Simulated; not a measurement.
# AuB, r2SCAN: a self-consistent calculation at fixed positions

Program: an electronic-structure code (development build), plane waves with its own PAW datasets. The cell is a known structure type with other elements put in, then strained and with its atoms displaced. It was generated, and needn't be a real material.

## Input

Lengths are in Å, energies in eV and positions fractional. Keys for the starting density, mixing and convergence are left out.

```yaml
crystal:
  lattice:
    - [2.909562, -0.001726, -0.00152]
    - [-0.001726, 2.910476, 2.6e-05]
    - [-0.00152, 2.6e-05, 2.913141]
  atoms:
    - { symbol: Au, position: [0.033104, 0.025797, 0.025547] }
    - { symbol: B, position: [0.489488, 0.468083, 0.454505] }
kpoints:
  mp_grid: { grid: [6, 6, 6], shift: [0.0, 0.0, 0.0] }
magnetization:
  spin_polarized: false
scf:
  occupations: { method: tetrahedron }
  lower_state_search: "off"
hamiltonian:
  pseudopotentials: { kind: paw }
  xc: r2scan
basis:
  ecutwfc: 500
```

## Result

- Free energy: -13317.2246 eV per cell, -6658.6123 eV per atom (its zero depends on the PAW datasets)
- Valence electrons: 22
- k-points at the start of the run: 112
- Spin: not polarised

Electrons near each atom are the smooth valence density's integral over a sphere (radii in Å: Au 1.40, B 1.15). The spheres may overlap, only waves up to 11 Å⁻¹ are summed, and the values aren't ionic charges.

| Atom | Electrons |
|---|---|
| Au 1 | 18.06 |
| B 2 | 2.49 |

Long-wave Fourier components of the smooth valence density, as its integral over the cell times exp(-iG·r), in electrons:

| h k l | d, Å | Re | Im |
|---|---|---|---|
| 0 0 1 | 2.913 | 10.1 | -2.19 |
| 0 1 0 | 2.910 | 10.0 | -2.10 |
| 1 0 0 | 2.910 | 9.91 | -2.45 |
| 1 0 -1 | 2.060 | 7.82 | -0.44 |
| 0 1 1 | 2.059 | 7.38 | -2.19 |
| 0 1 -1 | 2.059 | 7.83 | -0.05 |
| 1 -1 0 | 2.059 | 7.82 | -0.39 |
| 1 0 1 | 2.058 | 7.28 | -2.55 |
| 1 1 0 | 2.057 | 7.28 | -2.59 |
| 1 -1 -1 | 1.682 | 4.88 | 0.62 |
| 1 -1 1 | 1.681 | 4.78 | -1.04 |
| 1 1 -1 | 1.681 | 4.78 | -1.04 |
| 1 1 1 | 1.679 | 4.25 | -2.57 |
| 0 0 2 | 1.457 | 3.28 | -1.08 |

This state isn't known to be the ground state.
